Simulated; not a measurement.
# Rb2F8Au2, a composed functional: a self-consistent calculation at fixed positions

Program: an electronic-structure code (development build), plane waves with its own PAW datasets. The cell is a known structure type with other elements put in, at an estimated volume, with no exact symmetry. It was generated, and needn't be a real material.

## Input

Lengths are in Å, energies in eV and positions fractional. Keys for the starting density, mixing and convergence are left out.

```yaml
crystal:
  lattice:
    - [-0.17599085, 5.90951648, 0.00465801]
    - [6.05824597, -0.17599085, 0.11864633]
    - [2.82737664, 2.86229772, -5.70313161]
  atoms:
    - { symbol: Rb, position: [0.250938, 0.263124, 0.486673] }
    - { symbol: Rb, position: [0.742151, 0.742078, 0.519146] }
    - { symbol: F, position: [0.768905, 0.286566, 0.749813] }
    - { symbol: F, position: [0.275554, 0.484816, 0.761486] }
    - { symbol: F, position: [0.383082, 0.901543, 0.811552] }
    - { symbol: F, position: [0.972883, 0.777145, 0.797317] }
    - { symbol: F, position: [0.705986, 0.550755, 0.24197] }
    - { symbol: F, position: [0.203802, 0.746079, 0.236367] }
    - { symbol: F, position: [0.068977, 0.22669, 0.204049] }
    - { symbol: F, position: [0.543335, 0.020337, 0.238202] }
    - { symbol: Au, position: [0.478982, 0.99955, 0.040134] }
    - { symbol: Au, position: [0.023719, 0.506678, 0.972417] }
kpoints:
  mp_grid: { grid: [4, 4, 3], shift: [0.5, 0.0, 0.0] }
magnetization:
  spin_polarized: false
scf:
  occupations: { method: gaussian, width: 0.2826 }
  lower_state_search: "off"
hamiltonian:
  pseudopotentials: { kind: paw }
  xc: { exchange: b88, correlation: lda }
basis:
  ecutwfc: 420
```

## Result

- Free energy: -39758.3761 eV per cell, -3313.1980 eV per atom (its zero depends on the PAW datasets)
- Energy extrapolated to zero smearing: -39758.3761 eV per cell
- Valence electrons: 112
- k-points at the start of the run: 24
- Spin: not polarised

Electrons near each atom are the smooth valence density's integral over a sphere (radii in Å: Rb 1.40, F 0.96, Au 1.40). The spheres may overlap, only waves up to 11 Å⁻¹ are summed, and the values aren't ionic charges.

| Atom | Electrons |
|---|---|
| Rb 1 | 7.51 |
| Rb 2 | 7.53 |
| F 3 | 6.68 |
| F 4 | 6.96 |
| F 5 | 6.69 |
| F 6 | 6.85 |
| F 7 | 6.68 |
| F 8 | 6.81 |
| F 9 | 6.73 |
| F 10 | 7.08 |
| Au 11 | 19.11 |
| Au 12 | 18.98 |

Long-wave Fourier components of the smooth valence density, as its integral over the cell times exp(-iG·r), in electrons:

| h k l | d, Å | Re | Im |
|---|---|---|---|
| 0 0 1 | 5.761 | 25.9 | -1.43 |
| 0 1 0 | 5.443 | -1.40 | 5.23 |
| 0 1 1 | 5.270 | 0.32 | -6.68 |
| 1 0 0 | 5.260 | 0.65 | -8.46 |
| 1 0 1 | 5.246 | 2.51 | 1.36 |
| 1 -1 0 | 4.354 | -31.0 | -1.89 |
| 1 1 1 | 4.105 | -29.5 | 6.74 |
| 1 -1 1 | 3.518 | -37.0 | -2.85 |
| 1 -1 -1 | 3.431 | -35.3 | 0.86 |
| 1 1 0 | 3.390 | -31.7 | -2.93 |
| 0 1 -1 | 3.302 | 4.51 | 10.1 |
| 1 1 2 | 3.298 | -39.7 | 4.86 |
| 1 0 -1 | 3.224 | 0.74 | -12.3 |
| 1 0 2 | 3.214 | 3.29 | 6.88 |

This state isn't known to be the ground state.
